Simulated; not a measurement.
# CdSe, a composed functional: a self-consistent calculation at fixed positions

Program: an electronic-structure code (development build), plane waves with its own PAW datasets. The cell is a known structure type with other elements put in, at an estimated volume. It was generated, and needn't be a real material.

## Input

Lengths are in Å, energies in eV and positions fractional. Keys for the starting density, mixing and convergence are left out.

```yaml
crystal:
  lattice:
    - [0.0, 3.01197, 3.01197]
    - [3.01197, 0.0, 3.01197]
    - [3.01197, 3.01197, 0.0]
  atoms:
    - { symbol: Cd, position: [0.0, 0.0, 0.0] }
    - { symbol: Se, position: [0.25, 0.25, 0.25] }
kpoints:
  mp_grid: { grid: [5, 5, 5], shift: [0.0, 0.0, 0.0] }
magnetization:
  spin_polarized: false
scf:
  occupations: { method: methfessel_paxton, width: 0.0298 }
  lower_state_search: "off"
hamiltonian:
  pseudopotentials: { kind: paw }
  xc: { exchange: { slater: 0.25, rpbe: 0.75 }, correlation: pbesol }
basis:
  ecutwfc: 420
```

## Result

- Free energy: -13672.1372 eV per cell, -6836.0686 eV per atom (its zero depends on the PAW datasets)
- Energy extrapolated to zero smearing: -13672.1372 eV per cell
- Valence electrons: 36
- k-points at the start of the run: 10
- Spin: not polarised

Electrons near each atom are the smooth valence density's integral over a sphere (radii in Å: Cd 1.40, Se 1.40). The spheres may overlap, only waves up to 11 Å⁻¹ are summed, and the values aren't ionic charges.

| Atom | Electrons |
|---|---|
| Cd 1 | 18.82 |
| Se 2 | 15.14 |

Long-wave Fourier components of the smooth valence density, as its integral over the cell times exp(-iG·r), in electrons:

| h k l | d, Å | Re | Im |
|---|---|---|---|
| 1 1 1 | 3.478 | 14.7 | 11.9 |
| 0 0 1 | 3.478 | 14.7 | -11.9 |
| 0 1 0 | 3.478 | 14.7 | -11.9 |
| 1 0 0 | 3.478 | 14.7 | -11.9 |
| 0 1 1 | 3.012 | 2.56 | 0.00 |
| 1 0 1 | 3.012 | 2.56 | 0.00 |
| 1 1 0 | 3.012 | 2.56 | 0.00 |
| 0 1 -1 | 2.130 | 18.2 | 0.00 |
| 1 0 -1 | 2.130 | 18.2 | 0.00 |
| 1 1 2 | 2.130 | 18.2 | 0.00 |
| 1 2 1 | 2.130 | 18.2 | 0.00 |
| 1 -1 0 | 2.130 | 18.2 | 0.00 |
| 2 1 1 | 2.130 | 18.2 | 0.00 |
| 0 2 1 | 1.816 | 8.12 | 6.99 |

This state isn't known to be the ground state.
